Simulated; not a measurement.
# BaMg4Ge3, a composed functional: a self-consistent calculation at fixed positions

Program: an electronic-structure code (development build), plane waves with its own PAW datasets. The cell is strained, with displaced atoms. It was generated, and needn't be a real material.

## Input

Lengths are in Å, energies in eV and positions fractional. Keys for the starting density, mixing and convergence are left out.

```yaml
crystal:
  lattice:
    - [4.673536, -0.004542, -0.007958]
    - [-0.004542, 4.687634, 0.012406]
    - [-0.01502, 0.023418, 8.83428]
  atoms:
    - { symbol: Ba, position: [0.004762, 0.994096, 0.99071] }
    - { symbol: Mg, position: [0.942327, 0.538843, 0.322997] }
    - { symbol: Mg, position: [0.40545, 0.0203, 0.299153] }
    - { symbol: Mg, position: [0.949083, 0.505517, 0.683011] }
    - { symbol: Mg, position: [0.488159, 0.971613, 0.693288] }
    - { symbol: Ge, position: [0.951638, 0.993286, 0.482969] }
    - { symbol: Ge, position: [0.502117, 0.49458, 0.154223] }
    - { symbol: Ge, position: [0.503477, 0.489918, 0.834934] }
kpoints:
  mp_grid: { grid: [4, 4, 2], shift: [0.0, 0.5, 0.5] }
magnetization:
  spin_polarized: false
scf:
  occupations: { method: fermi_dirac }
  lower_state_search: "off"
hamiltonian:
  pseudopotentials: { kind: paw }
  xc: { exchange: r2scan, correlation: pbesol }
basis:
  ecutwfc: 500
```

## Result

- Free energy: -26616.2473 eV per cell, -3327.0309 eV per atom (its zero depends on the PAW datasets)
- Energy extrapolated to zero smearing: -26616.2442 eV per cell
- Valence electrons: 92
- k-points at the start of the run: 16
- Spin: not polarised

Electrons near each atom are the smooth valence density's integral over a sphere (radii in Å: Ba 1.40, Mg 1.40, Ge 1.40). The spheres may overlap, only waves up to 11 Å⁻¹ are summed, and the values aren't ionic charges.

| Atom | Electrons |
|---|---|
| Ba 1 | 7.35 |
| Mg 2 | 8.97 |
| Mg 3 | 8.93 |
| Mg 4 | 8.91 |
| Mg 5 | 8.92 |
| Ge 6 | 13.04 |
| Ge 7 | 13.00 |
| Ge 8 | 13.06 |

Long-wave Fourier components of the smooth valence density, as the integral over the cell of the density times exp(-iG·r), in electrons:

| h k l | d, Å | Re | Im |
|---|---|---|---|
| 0 0 1 | 8.834 | -4.55 | -0.46 |
| 0 1 0 | 4.688 | -5.76 | 2.32 |
| 1 0 0 | 4.673 | -5.89 | 4.11 |
| 0 0 2 | 4.417 | -16.1 | 2.24 |
| 0 1 1 | 4.150 | -17.3 | -3.89 |
| 1 0 -1 | 4.137 | -16.2 | -1.86 |
| 0 1 -1 | 4.132 | -16.3 | -0.20 |
| 1 0 1 | 4.125 | -22.6 | -6.29 |
| 1 -1 0 | 3.313 | 8.57 | -9.87 |
| 1 1 0 | 3.306 | 6.04 | -3.94 |
| 0 1 2 | 3.223 | 20.5 | 2.06 |
| 1 0 -2 | 3.216 | 22.7 | -1.30 |
| 0 1 -2 | 3.206 | 19.9 | -2.98 |
| 1 0 2 | 3.205 | 24.5 | 7.91 |

This state isn't known to be the ground state.
